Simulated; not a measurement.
# OsO3Ca, r2SCAN: a self-consistent calculation at fixed positions

Program: an electronic-structure code (development build), plane waves with its own PAW datasets. The cell is a known structure type with other elements put in, at an estimated volume. It was generated, and needn't be a real material.

## Input

Lengths are in Å, energies in eV and positions fractional. Keys for the starting density, mixing and convergence are left out.

```yaml
crystal:
  lattice:
    - [3.98182819, 0.0, 0.0]
    - [0.0, 3.98182819, 0.0]
    - [0.0, 0.0, 3.98182819]
  atoms:
    - { symbol: Os, position: [0.0, 0.0, 0.0], spin: 4.0 }
    - { symbol: O, position: [0.5, 0.0, 0.0] }
    - { symbol: O, position: [0.0, 0.5, 0.0] }
    - { symbol: O, position: [0.0, 0.0, 0.5] }
    - { symbol: Ca, position: [0.5, 0.5, 0.5] }
kpoints:
  mp_grid: { grid: [5, 5, 5], shift: [0.0, 0.0, 0.0] }
magnetization:
  spin_polarized: true
scf:
  occupations: { method: fermi_dirac }
hamiltonian:
  pseudopotentials: { kind: paw }
  xc: r2scan
basis:
  ecutwfc: 500
```

## Result

- Free energy: -14926.1807 eV per cell, -2985.2361 eV per atom (its zero depends on the PAW datasets)
- Energy extrapolated to zero smearing: -14926.1663 eV per cell
- Valence electrons: 44
- k-points at the start of the run: 10
- Spin: collinear
- Total spin moment of the cell: about 1.9 μB

Electrons near each atom are the smooth valence density's integral over a sphere (radii in Å: Os 1.40, O 0.95, Ca 1.40). The spheres may overlap, only waves up to 11 Å⁻¹ are summed, and the values aren't ionic charges. The spin moments are the program's own, from other spheres that don't overlap.

| Atom | Electrons | Spin moment, μB |
|---|---|---|
| Os 1 | 15.36 | 0.90 |
| O 2 | 5.77 | 0.16 |
| O 3 | 5.77 | 0.16 |
| O 4 | 5.77 | 0.16 |
| Ca 5 | 8.25 | 0.00 |

Long-wave Fourier components of the smooth valence density, as its integral over the cell times exp(-iG·r), in electrons:

| h k l | d, Å | Re | Im |
|---|---|---|---|
| 0 0 1 | 3.982 | 9.57 | 0.00 |
| 0 1 0 | 3.982 | 9.57 | 0.00 |
| 1 0 0 | 3.982 | 9.57 | 0.00 |
| 0 1 1 | 2.816 | 9.29 | 0.00 |
| 0 1 -1 | 2.816 | 9.29 | 0.00 |
| 1 0 1 | 2.816 | 9.29 | 0.00 |
| 1 0 -1 | 2.816 | 9.29 | 0.00 |
| 1 1 0 | 2.816 | 9.29 | 0.00 |
| 1 -1 0 | 2.816 | 9.29 | 0.00 |
| 1 1 1 | 2.299 | -8.58 | 0.00 |
| 1 1 -1 | 2.299 | -8.58 | 0.00 |
| 1 -1 1 | 2.299 | -8.58 | 0.00 |
| 1 -1 -1 | 2.299 | -8.58 | 0.00 |
| 0 0 2 | 1.991 | 17.6 | 0.00 |

This state isn't known to be the ground state.
